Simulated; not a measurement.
# CuZn, r2SCAN: a self-consistent calculation at fixed positions

Program: an electronic-structure code (development build), plane waves with its own PAW datasets. The cell is a known structure type with other elements put in, at an estimated volume. It was generated, and needn't be a real material.

## Input

Lengths are in Å, energies in eV and positions fractional. Keys for the starting density, mixing and convergence are left out.

```yaml
crystal:
  lattice:
    - [2.953918, 0.0, 0.0]
    - [0.0, 2.953918, 0.0]
    - [0.0, 0.0, 2.953918]
  atoms:
    - { symbol: Cu, position: [0.0, 0.0, 0.0] }
    - { symbol: Zn, position: [0.5, 0.5, 0.5] }
kpoints:
  mp_grid: { grid: [6, 6, 6], shift: [0.5, 0.5, 0.5] }
magnetization:
  spin_polarized: false
scf:
  occupations: { method: gaussian, width: 0.0232 }
  lower_state_search: "off"
hamiltonian:
  pseudopotentials: { kind: paw }
  xc: r2scan
basis:
  ecutwfc: 500
```

## Result

- Free energy: -9957.1799 eV per cell, -4978.5900 eV per atom (its zero depends on the PAW datasets)
- Energy extrapolated to zero smearing: -9957.1795 eV per cell
- Valence electrons: 31
- k-points at the start of the run: 10
- Spin: not polarised

Electrons near each atom are the smooth valence density's integral over a sphere (radii in Å: Cu 1.40, Zn 1.40). The spheres may overlap, only waves up to 11 Å⁻¹ are summed, and the values aren't ionic charges.

| Atom | Electrons |
|---|---|
| Cu 1 | 18.83 |
| Zn 2 | 11.66 |

Long-wave Fourier components of the smooth valence density, as its integral over the cell times exp(-iG·r), in electrons:

| h k l | d, Å | Re | Im |
|---|---|---|---|
| 0 0 1 | 2.954 | 6.11 | 0.00 |
| 0 1 0 | 2.954 | 6.11 | 0.00 |
| 1 0 0 | 2.954 | 6.11 | 0.00 |
| 0 1 1 | 2.089 | 18.3 | 0.00 |
| 0 1 -1 | 2.089 | 18.3 | 0.00 |
| 1 0 1 | 2.089 | 18.3 | 0.00 |
| 1 0 -1 | 2.089 | 18.3 | 0.00 |
| 1 1 0 | 2.089 | 18.3 | 0.00 |
| 1 -1 0 | 2.089 | 18.3 | 0.00 |
| 1 1 1 | 1.705 | 4.36 | 0.00 |
| 1 1 -1 | 1.705 | 4.36 | 0.00 |
| 1 -1 1 | 1.705 | 4.36 | 0.00 |
| 1 -1 -1 | 1.705 | 4.36 | 0.00 |
| 0 0 2 | 1.477 | 13.3 | 0.00 |

This state isn't known to be the ground state.
